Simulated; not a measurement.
# TiC, a composed functional: a self-consistent calculation at fixed positions

Program: an electronic-structure code (development build), plane waves with its own PAW datasets. The cell matches entry 1539505 of the Crystallography Open Database, at 0.994 times its volume per atom.

## Input

Lengths are in Å, energies in eV and positions fractional. Keys for the starting density, mixing and convergence are left out.

```yaml
crystal:
  lattice:
    - [0.0, 2.17036135, 2.17036135]
    - [2.17036135, 0.0, 2.17036135]
    - [2.17036135, 2.17036135, 0.0]
  atoms:
    - { symbol: Ti, position: [0.5, 0.5, 0.5], spin: 1.0 }
    - { symbol: C, position: [0.0, 0.0, 0.0] }
kpoints:
  mp_grid: { grid: [4, 4, 4], shift: [0, 0, 0] }
magnetization:
  spin_polarized: true
scf:
  occupations: { method: fermi_dirac }
hamiltonian:
  pseudopotentials: { kind: paw }
  xc:
    exchange: hjs_pbesol
    correlation: pbesol
    exx: { coeff: 0.184, omega: 0.255 }
basis:
  ecutwfc: 420
```

## Result

The hybrid ran on the mesh above. Its free energy and density were then corrected to a 7×7×7 mesh, by adding the change that a PBEsol run showed between the two meshes.

- Free energy: -2728.5168 eV per cell, -1364.2584 eV per atom (its zero depends on the PAW datasets)
- Valence electrons: 16
- k-points at the start of the run: 8
- Spin: collinear, with every site's spin moment under 0.01 μB

Electrons near each atom are the smooth valence density's integral over a sphere (radii in Å: Ti 1.40, C 1.06). The spheres may overlap, only waves up to 11 Å⁻¹ are summed, and the values aren't ionic charges.

| Atom | Electrons |
|---|---|
| Ti 1 | 11.47 |
| C 2 | 3.92 |

Long-wave Fourier components of the smooth valence density, as its integral over the cell times exp(-iG·r), in electrons:

| h k l | d, Å | Re | Im |
|---|---|---|---|
| 0 0 1 | 2.506 | -4.25 | 0.00 |
| 0 1 0 | 2.506 | -4.25 | 0.00 |
| 1 0 0 | 2.506 | -4.25 | 0.00 |
| 1 1 1 | 2.506 | -4.25 | 0.00 |
| 0 1 1 | 2.170 | 6.72 | 0.00 |
| 1 0 1 | 2.170 | 6.72 | 0.00 |
| 1 1 0 | 2.170 | 6.72 | 0.00 |
| 0 1 -1 | 1.535 | 3.57 | 0.00 |
| 1 0 -1 | 1.535 | 3.57 | 0.00 |
| 1 1 2 | 1.535 | 3.57 | 0.00 |
| 1 2 1 | 1.535 | 3.57 | 0.00 |
| 1 -1 0 | 1.535 | 3.57 | 0.00 |
| 2 1 1 | 1.535 | 3.57 | 0.00 |
| 0 1 2 | 1.309 | -1.96 | 0.00 |

This state isn't known to be the ground state.
